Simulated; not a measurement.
# CuSmO2I2N2Ca4, PBE: a self-consistent calculation at fixed positions

Program: an electronic-structure code (development build), plane waves with its own PAW datasets. The cell is a stack of two films. It was generated, and needn't be a real material.

## Input

Lengths are in Å, energies in eV and positions fractional. Keys for the starting density, mixing and convergence are left out.

```yaml
crystal:
  lattice:
    - [3.778758, 0.000501, -0.001469]
    - [1.888942, -3.272698, -0.001329]
    - [-0.011381, 0.005319, 29.290618]
  atoms:
    - { symbol: Cu, position: [0.804218, 0.817542, 0.029775] }
    - { symbol: Sm, position: [0.132637, 0.138413, 0.124796] }
    - { symbol: O, position: [0.792873, 0.824538, 0.092577] }
    - { symbol: O, position: [0.480709, 0.472737, 0.160214] }
    - { symbol: I, position: [0.821227, 0.93113, 0.819314] }
    - { symbol: I, position: [0.153426, 0.270166, 0.426537] }
    - { symbol: "N", position: [0.488876, 0.598226, 0.230953] }
    - { symbol: "N", position: [0.48611, 0.60007, 0.623045] }
    - { symbol: Ca, position: [0.828329, 0.926782, 0.295536] }
    - { symbol: Ca, position: [0.162605, 0.272062, 0.68753] }
    - { symbol: Ca, position: [0.817144, 0.934475, 0.557738] }
    - { symbol: Ca, position: [0.147279, 0.278533, 0.949178] }
kpoints:
  mp_grid: { grid: [6, 6, 1], shift: [0.0, 0.0, 0.0] }
magnetization:
  spin_polarized: false
scf:
  occupations: { method: fermi_dirac }
  lower_state_search: "off"
hamiltonian:
  pseudopotentials: { kind: paw }
  xc: pbe
basis:
  ecutwfc: 420
```

## Result

- Free energy: -39060.2620 eV per cell, -3255.0218 eV per atom (its zero depends on the PAW datasets)
- Energy extrapolated to zero smearing: -39059.7609 eV per cell
- Valence electrons: 131
- k-points at the start of the run: 20
- Spin: not polarised

Electrons near each atom are the smooth valence density's integral over a sphere (radii in Å: Cu 1.40, Sm 1.40, O 0.95, I 1.40, N 1.02, Ca 1.40). The spheres may overlap, only waves up to 11 Å⁻¹ are summed, and the values aren't ionic charges.

| Atom | Electrons |
|---|---|
| Cu 1 | 18.55 |
| Sm 2 | 13.64 |
| O 3 | 5.67 |
| O 4 | 5.49 |
| I 5 | 14.98 |
| I 6 | 14.97 |
| N 7 | 4.22 |
| N 8 | 4.38 |
| Ca 9 | 8.29 |
| Ca 10 | 8.29 |
| Ca 11 | 8.28 |
| Ca 12 | 8.33 |

Long-wave Fourier components of the smooth valence density, as its integral over the cell times exp(-iG·r), in electrons:

| h k l | d, Å | Re | Im |
|---|---|---|---|
| 0 0 1 | 29.291 | 20.6 | -10.5 |
| 0 0 2 | 14.645 | 12.0 | -15.6 |
| 0 0 3 | 9.764 | -2.10 | -20.5 |
| 0 0 4 | 7.323 | -8.74 | -9.93 |
| 0 0 5 | 5.858 | 12.3 | -15.7 |
| 0 0 6 | 4.882 | 2.49 | 17.1 |
| 0 0 7 | 4.184 | 29.0 | 19.3 |
| 0 0 8 | 3.661 | -26.6 | -16.7 |
| 1 0 0 | 3.273 | 23.5 | 12.6 |
| 0 1 0 | 3.273 | 21.3 | 1.42 |
| 1 1 0 | 3.272 | -24.9 | 14.8 |
| 0 0 9 | 3.255 | 0.83 | -16.6 |
| 1 0 -1 | 3.253 | 9.52 | 13.4 |
| 0 1 -1 | 3.253 | 9.88 | 12.2 |

This state isn't known to be the ground state.
